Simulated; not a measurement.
# Tm3Pt2Mg3, r2SCAN: a self-consistent calculation at fixed positions

Program: an electronic-structure code (development build), plane waves with its own PAW datasets. The cell is a crystal's, with a point defect. It was generated, and needn't be a real material.

## Input

Lengths are in Å, energies in eV and positions fractional. Keys for the starting density, mixing and convergence are left out.

```yaml
crystal:
  lattice:
    - [3.519985, 6.322077, 0.026912]
    - [-3.730945, 6.443875, 0.199373]
    - [-0.095005, 0.07197, 3.992992]
  atoms:
    - { symbol: Tm, position: [0.425774, 0.597623, 0.022804] }
    - { symbol: Tm, position: [0.582744, 0.013764, 0.018025] }
    - { symbol: Tm, position: [0.983482, 0.413435, 0.984186] }
    - { symbol: Pt, position: [0.997432, 0.988673, 0.008266] }
    - { symbol: Mg, position: [0.721036, 0.256913, 0.489998] }
    - { symbol: Mg, position: [0.245708, 0.01724, 0.503377] }
    - { symbol: Mg, position: [0.04421, 0.737728, 0.517636] }
    - { symbol: Pt, position: [0.327176, 0.32752, 0.526604] }
kpoints:
  mp_grid: { grid: [3, 3, 5], shift: [0.0, 0.0, 0.5] }
magnetization:
  spin_polarized: false
scf:
  occupations: { method: gaussian, width: 0.2123 }
  lower_state_search: standard
hamiltonian:
  pseudopotentials: { kind: paw }
  xc: r2scan
basis:
  ecutwfc: 500
```

## Result

- Free energy: -69623.7169 eV per cell, -8702.9646 eV per atom (its zero depends on the PAW datasets)
- Energy extrapolated to zero smearing: -69623.3604 eV per cell
- Valence electrons: 135
- k-points at the start of the run: 23
- Spin: not polarised

Electrons near each atom are the smooth valence density's integral over a sphere (radii in Å: Tm 1.40, Pt 1.40, Mg 1.40). The spheres may overlap, only waves up to 11 Å⁻¹ are summed, and the values aren't ionic charges.

| Atom | Electrons |
|---|---|
| Tm 1 | 20.86 |
| Tm 2 | 20.91 |
| Tm 3 | 20.84 |
| Pt 4 | 17.11 |
| Mg 5 | 9.14 |
| Mg 6 | 9.12 |
| Mg 7 | 9.15 |
| Pt 8 | 17.16 |

Long-wave Fourier components of the smooth valence density, as its integral over the cell times exp(-iG·r), in electrons:

| h k l | d, Å | Re | Im |
|---|---|---|---|
| 0 1 0 | 6.386 | 2.42 | -14.7 |
| 1 1 0 | 6.377 | 3.97 | 12.1 |
| 1 0 0 | 6.213 | 0.01 | -13.4 |
| 0 0 1 | 3.988 | 30.1 | -0.73 |
| 1 2 0 | 3.719 | -2.54 | 28.8 |
| 1 -1 0 | 3.621 | -6.96 | 12.7 |
| 2 1 0 | 3.616 | -2.93 | -15.6 |
| 0 1 1 | 3.475 | 2.74 | 9.03 |
| 1 1 1 | 3.435 | -0.41 | -17.0 |
| 1 0 -1 | 3.392 | -3.32 | 10.7 |
| 1 1 -1 | 3.330 | 0.34 | -8.23 |
| 1 0 1 | 3.321 | 1.24 | 19.9 |
| 0 1 -1 | 3.297 | -2.82 | 14.2 |
| 0 2 0 | 3.193 | 26.7 | 5.35 |

This state isn't known to be the ground state.
